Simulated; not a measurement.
# TeSb, r2SCAN: a self-consistent calculation at fixed positions

Program: an electronic-structure code (development build), plane waves with its own PAW datasets. The cell is a crystal's, with a point defect. It was generated, and needn't be a real material.

## Input

Lengths are in Å, energies in eV and positions fractional. Keys for the starting density, mixing and convergence are left out.

```yaml
crystal:
  lattice:
    - [-0.067763, 3.144726, 3.172412]
    - [3.159534, -0.056415, 3.161064]
    - [3.120244, 3.094087, -0.017124]
  atoms:
    - { symbol: Te, position: [0.48697, 0.5016, 0.518853] }
    - { symbol: Sb, position: [0.980742, 0.013065, 0.001882] }
kpoints:
  mp_grid: { grid: [5, 5, 5], shift: [0.0, 0.5, 0.0] }
magnetization:
  spin_polarized: false
scf:
  occupations: { method: fermi_dirac, width: 0.0498 }
  lower_state_search: "off"
hamiltonian:
  pseudopotentials: { kind: paw }
  xc: r2scan
basis:
  ecutwfc: 500
```

## Result

- Free energy: -13493.8455 eV per cell, -6746.9227 eV per atom (its zero depends on the PAW datasets)
- Energy extrapolated to zero smearing: -13493.8408 eV per cell
- Valence electrons: 31
- k-points at the start of the run: 63
- Spin: not polarised

Electrons near each atom are the smooth valence density's integral over a sphere (radii in Å: Te 1.40, Sb 1.40). The spheres may overlap, only waves up to 11 Å⁻¹ are summed, and the values aren't ionic charges.

| Atom | Electrons |
|---|---|
| Te 1 | 14.00 |
| Sb 2 | 12.92 |

Long-wave Fourier components of the smooth valence density, as its integral over the cell times exp(-iG·r), in electrons:

| h k l | d, Å | Re | Im |
|---|---|---|---|
| 1 0 0 | 3.705 | -0.74 | 0.34 |
| 0 1 0 | 3.688 | -0.71 | -0.72 |
| 0 0 1 | 3.626 | -0.61 | 1.15 |
| 1 1 1 | 3.600 | -0.67 | 0.77 |
| 1 1 0 | 3.175 | 19.0 | 1.06 |
| 0 1 1 | 3.172 | 18.9 | -2.12 |
| 1 0 1 | 3.146 | 18.8 | 0.64 |
| 1 -1 0 | 2.273 | 13.6 | 2.01 |
| 1 0 -1 | 2.254 | 13.4 | 2.27 |
| 0 1 -1 | 2.237 | 13.5 | 0.28 |
| 1 2 1 | 2.234 | 13.5 | -0.75 |
| 2 1 1 | 2.233 | 13.4 | 1.22 |
| 1 1 2 | 2.197 | 13.1 | -1.01 |
| 1 -1 -1 | 1.934 | -0.08 | 0.02 |

This state isn't known to be the ground state.
